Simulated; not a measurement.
# CuB8N9, PBE +U: a self-consistent calculation at fixed positions

Program: an electronic-structure code (development build), plane waves with its own PAW datasets. The cell is a slab in vacuum. It was generated, and needn't be a real material.

## Input

Lengths are in Å, energies in eV and positions fractional. Keys for the starting density, mixing and convergence are left out.

```yaml
crystal:
  lattice:
    - [7.54026809, 0.0, 0.0]
    - [-3.77013405, 6.53006372, 0.0]
    - [0.0, 0.0, 12.0]
  atoms:
    - { symbol: Cu, position: [0.0, 0.0, 0.5] }
    - { symbol: B, position: [0.0, 0.333333333, 0.5] }
    - { symbol: B, position: [0.0, 0.666666667, 0.5] }
    - { symbol: B, position: [0.333333333, 0.0, 0.5] }
    - { symbol: B, position: [0.333333333, 0.333333333, 0.5] }
    - { symbol: B, position: [0.333333333, 0.666666667, 0.5] }
    - { symbol: B, position: [0.666666667, 0.0, 0.5] }
    - { symbol: B, position: [0.666666667, 0.333333333, 0.5] }
    - { symbol: B, position: [0.666666667, 0.666666667, 0.5] }
    - { symbol: "N", position: [0.111111111, 0.222222222, 0.5] }
    - { symbol: "N", position: [0.111111111, 0.555555556, 0.5] }
    - { symbol: "N", position: [0.111111111, 0.888888889, 0.5] }
    - { symbol: "N", position: [0.444444444, 0.222222222, 0.5] }
    - { symbol: "N", position: [0.444444444, 0.555555556, 0.5] }
    - { symbol: "N", position: [0.444444444, 0.888888889, 0.5] }
    - { symbol: "N", position: [0.777777778, 0.222222222, 0.5] }
    - { symbol: "N", position: [0.777777778, 0.555555556, 0.5] }
    - { symbol: "N", position: [0.777777778, 0.888888889, 0.5] }
kpoints:
  mp_grid: { grid: [3, 3, 1], shift: [0.0, 0.0, 0.0] }
magnetization:
  spin_polarized: true
  initial_magnetization: 1.0
scf:
  occupations: { method: fermi_dirac }
hamiltonian:
  pseudopotentials: { kind: paw }
  xc: pbe
  hubbard:
    projectors: all-electron-ortho-atomic
    sites: [{ species: Cu, l: d, u_eff: 2.26 }]
basis:
  ecutwfc: 420
total_charge: -1
```

## Result

- Free energy: -11334.5911 eV per cell, -629.6995 eV per atom (its zero depends on the PAW datasets)
- Energy extrapolated to zero smearing: -11334.5252 eV per cell
- Valence electrons: 89
- k-points at the start of the run: 3
- Spin: collinear
- Total spin moment of the cell: about -1.0 μB

Electrons near each atom are the smooth valence density's integral over a sphere (radii in Å: Cu 1.40, B 1.15, N 1.02). The spheres may overlap, only waves up to 11 Å⁻¹ are summed, and the values aren't ionic charges. The spin moments are the program's own, from other spheres that don't overlap.

| Atom | Electrons | Spin moment, μB |
|---|---|---|
| Cu 1 | 23.31 | -0.34 |
| B 2 | 4.49 | -0.01 |
| B 3 | 4.49 | -0.01 |
| B 4 | 4.49 | -0.01 |
| B 5 | 4.49 | -0.01 |
| B 6 | 4.46 | 0.00 |
| B 7 | 4.49 | -0.01 |
| B 8 | 4.46 | 0.00 |
| B 9 | 4.49 | -0.01 |
| N 10 | 6.06 | -0.09 |
| N 11 | 5.51 | -0.01 |
| N 12 | 6.06 | -0.09 |
| N 13 | 5.52 | 0.00 |
| N 14 | 5.51 | -0.01 |
| N 15 | 5.51 | -0.01 |
| N 16 | 5.52 | 0.00 |
| N 17 | 5.52 | 0.00 |
| N 18 | 6.06 | -0.09 |

Eigenvalues of the Hubbard occupation matrices (spin up; spin down):

- Cu 1 3d: 0.78 0.78 0.96 0.97 0.97; 0.96 0.96 0.96 0.97 0.97

Long-wave Fourier components of the smooth valence density, as its integral over the cell times exp(-iG·r), in electrons:

| h k l | d, Å | Re | Im |
|---|---|---|---|
| 0 0 1 | 12.000 | -85.8 | 0.00 |
| 0 1 0 | 6.530 | 15.4 | 0.05 |
| 1 -1 0 | 6.530 | 15.4 | 0.05 |
| 1 0 0 | 6.530 | 15.4 | -0.05 |
| 0 0 2 | 6.000 | 78.1 | 0.00 |
| 0 1 1 | 5.736 | -15.2 | -0.04 |
| 0 1 -1 | 5.736 | -15.2 | -0.04 |
| 1 0 1 | 5.736 | -15.2 | 0.04 |
| 1 0 -1 | 5.736 | -15.2 | 0.04 |
| 1 -1 1 | 5.736 | -15.2 | -0.04 |
| 1 -1 -1 | 5.736 | -15.2 | -0.04 |
| 0 1 2 | 4.418 | 14.6 | 0.03 |
| 0 1 -2 | 4.418 | 14.6 | 0.03 |
| 1 0 2 | 4.418 | 14.6 | -0.03 |

This state isn't known to be the ground state.
